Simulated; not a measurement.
# Bi4Nd2Au2, PBE: a self-consistent calculation at fixed positions

Program: an electronic-structure code (development build), plane waves with its own PAW datasets. The cell is strained, with displaced atoms. It was generated, and needn't be a real material.

## Input

Lengths are in Å, energies in eV and positions fractional. Keys for the starting density, mixing and convergence are left out.

```yaml
crystal:
  lattice:
    - [4.550227, 0.035557, 0.004314]
    - [0.035557, 4.600145, -0.029849]
    - [0.009242, -0.063946, 9.746145]
  atoms:
    - { symbol: Bi, position: [0.213932, 0.272846, 0.837259] }
    - { symbol: Bi, position: [0.730279, 0.762448, 0.198512] }
    - { symbol: Nd, position: [0.715634, 0.662688, 0.750028] }
    - { symbol: Nd, position: [0.251927, 0.259931, 0.242617] }
    - { symbol: Bi, position: [0.795334, 0.309342, 0.489639] }
    - { symbol: Bi, position: [0.225768, 0.745185, 0.516436] }
    - { symbol: Au, position: [0.701566, 0.331039, 0.979594] }
    - { symbol: Au, position: [0.198255, 0.764033, 0.974693] }
kpoints:
  mp_grid: { grid: [4, 4, 2], shift: [0.5, 0.5, 0.5] }
magnetization:
  spin_polarized: false
scf:
  occupations: { method: fermi_dirac }
  lower_state_search: "off"
hamiltonian:
  pseudopotentials: { kind: paw }
  xc: pbe
basis:
  ecutwfc: 420
```

## Result

- Free energy: -90545.9723 eV per cell, -11318.2465 eV per atom (its zero depends on the PAW datasets)
- Energy extrapolated to zero smearing: -90545.3790 eV per cell
- Valence electrons: 126
- k-points at the start of the run: 16
- Spin: not polarised

Electrons near each atom are the smooth valence density's integral over a sphere (radii in Å: Bi 1.40, Nd 1.40, Au 1.40). The spheres may overlap, only waves up to 11 Å⁻¹ are summed, and the values aren't ionic charges.

| Atom | Electrons |
|---|---|
| Bi 1 | 13.17 |
| Bi 2 | 12.92 |
| Nd 3 | 11.71 |
| Nd 4 | 11.56 |
| Bi 5 | 12.99 |
| Bi 6 | 12.96 |
| Au 7 | 18.04 |
| Au 8 | 17.98 |

Long-wave Fourier components of the smooth valence density, as its integral over the cell times exp(-iG·r), in electrons:

| h k l | d, Å | Re | Im |
|---|---|---|---|
| 0 0 1 | 9.745 | 20.2 | 4.38 |
| 0 0 2 | 4.873 | 18.0 | 10.3 |
| 0 1 0 | 4.599 | -17.0 | 1.35 |
| 1 0 0 | 4.550 | 4.00 | -0.21 |
| 0 1 -1 | 4.181 | -1.77 | 5.40 |
| 0 1 1 | 4.139 | -2.61 | -8.18 |
| 1 0 1 | 4.126 | -0.68 | -0.43 |
| 1 0 -1 | 4.119 | -6.19 | -3.52 |
| 0 1 -2 | 3.367 | -18.1 | 2.95 |
| 1 0 2 | 3.329 | 15.5 | 0.07 |
| 0 1 2 | 3.323 | 10.1 | -3.25 |
| 1 0 -2 | 3.322 | -4.47 | -5.54 |
| 1 1 0 | 3.260 | 10.3 | -8.95 |
| 0 0 3 | 3.248 | -10.5 | 16.9 |

This state isn't known to be the ground state.
